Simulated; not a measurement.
# Sc6Ge6Ni4, a composed functional: a self-consistent calculation at fixed positions

Program: an electronic-structure code (development build), plane waves with its own PAW datasets. The cell is a known structure type with other elements put in, then strained and with its atoms displaced. It was generated, and needn't be a real material.

## Input

Lengths are in Å, energies in eV and positions fractional. Keys for the starting density, mixing and convergence are left out.

```yaml
crystal:
  lattice:
    - [4.184411, 0.10981, 0.067737]
    - [1.95851, -4.854237, 0.085638]
    - [-0.219972, 0.138083, -13.543724]
  atoms:
    - { symbol: Sc, position: [0.151078, 0.748087, 0.749119] }
    - { symbol: Sc, position: [0.857366, 0.290379, 0.252389] }
    - { symbol: Ge, position: [0.875889, 0.2752, 0.737891] }
    - { symbol: Ge, position: [0.114253, 0.693796, 0.248138] }
    - { symbol: Ge, position: [0.121861, 0.736728, 0.959715] }
    - { symbol: Ge, position: [0.882896, 0.253657, 0.449123] }
    - { symbol: Ge, position: [0.922571, 0.224747, 0.046347] }
    - { symbol: Ge, position: [0.129649, 0.759486, 0.538396] }
    - { symbol: Sc, position: [0.43706, 0.161521, 0.891899] }
    - { symbol: Sc, position: [0.554164, 0.848062, 0.382541] }
    - { symbol: Sc, position: [0.600512, 0.83442, 0.116334] }
    - { symbol: Sc, position: [0.41042, 0.155004, 0.608506] }
    - { symbol: Ni, position: [0.721213, 0.566666, 0.905262] }
    - { symbol: Ni, position: [0.285653, 0.42463, 0.393837] }
    - { symbol: Ni, position: [0.306909, 0.417559, 0.094137] }
    - { symbol: Ni, position: [0.705742, 0.580257, 0.592985] }
kpoints:
  mp_grid: { grid: [5, 4, 2], shift: [0.5, 0.5, 0.5] }
magnetization:
  spin_polarized: false
scf:
  occupations: { method: fermi_dirac, width: 0.0862 }
  lower_state_search: "off"
hamiltonian:
  pseudopotentials: { kind: paw }
  xc: { exchange: b88, correlation: pbe }
basis:
  ecutwfc: 420
```

## Result

- Free energy: -62080.0444 eV per cell, -3880.0028 eV per atom (its zero depends on the PAW datasets)
- Energy extrapolated to zero smearing: -62079.9314 eV per cell
- Valence electrons: 222
- k-points at the start of the run: 20
- Spin: not polarised

Electrons near each atom are the smooth valence density's integral over a sphere (radii in Å: Sc 1.40, Ge 1.40, Ni 1.38). The spheres may overlap, only waves up to 11 Å⁻¹ are summed, and the values aren't ionic charges.

| Atom | Electrons |
|---|---|
| Sc 1 | 9.50 |
| Sc 2 | 9.59 |
| Ge 3 | 13.15 |
| Ge 4 | 13.22 |
| Ge 5 | 13.27 |
| Ge 6 | 13.20 |
| Ge 7 | 13.27 |
| Ge 8 | 13.17 |
| Sc 9 | 9.46 |
| Sc 10 | 9.51 |
| Sc 11 | 9.53 |
| Sc 12 | 9.52 |
| Ni 13 | 17.78 |
| Ni 14 | 17.87 |
| Ni 15 | 17.88 |
| Ni 16 | 17.81 |

Long-wave Fourier components of the smooth valence density, as its integral over the cell times exp(-iG·r), in electrons:

| h k l | d, Å | Re | Im |
|---|---|---|---|
| 0 0 1 | 13.536 | -0.28 | -3.58 |
| 0 0 2 | 6.768 | 28.1 | -0.28 |
| 0 1 0 | 4.903 | -45.3 | -1.20 |
| 0 1 -1 | 4.643 | 4.17 | -4.68 |
| 0 1 1 | 4.578 | -5.97 | 3.37 |
| 0 0 3 | 4.512 | 6.39 | 0.14 |
| 0 1 -2 | 4.013 | -7.89 | 3.84 |
| 0 1 2 | 3.930 | -6.75 | -1.93 |
| 1 0 0 | 3.921 | 16.6 | -2.28 |
| 1 0 -1 | 3.789 | 20.6 | 0.65 |
| 1 1 0 | 3.771 | 10.7 | -1.60 |
| 1 0 1 | 3.744 | -18.5 | -0.77 |
| 1 1 -1 | 3.670 | -25.3 | 0.86 |
| 1 1 1 | 3.597 | 21.9 | 8.54 |

This state isn't known to be the ground state.
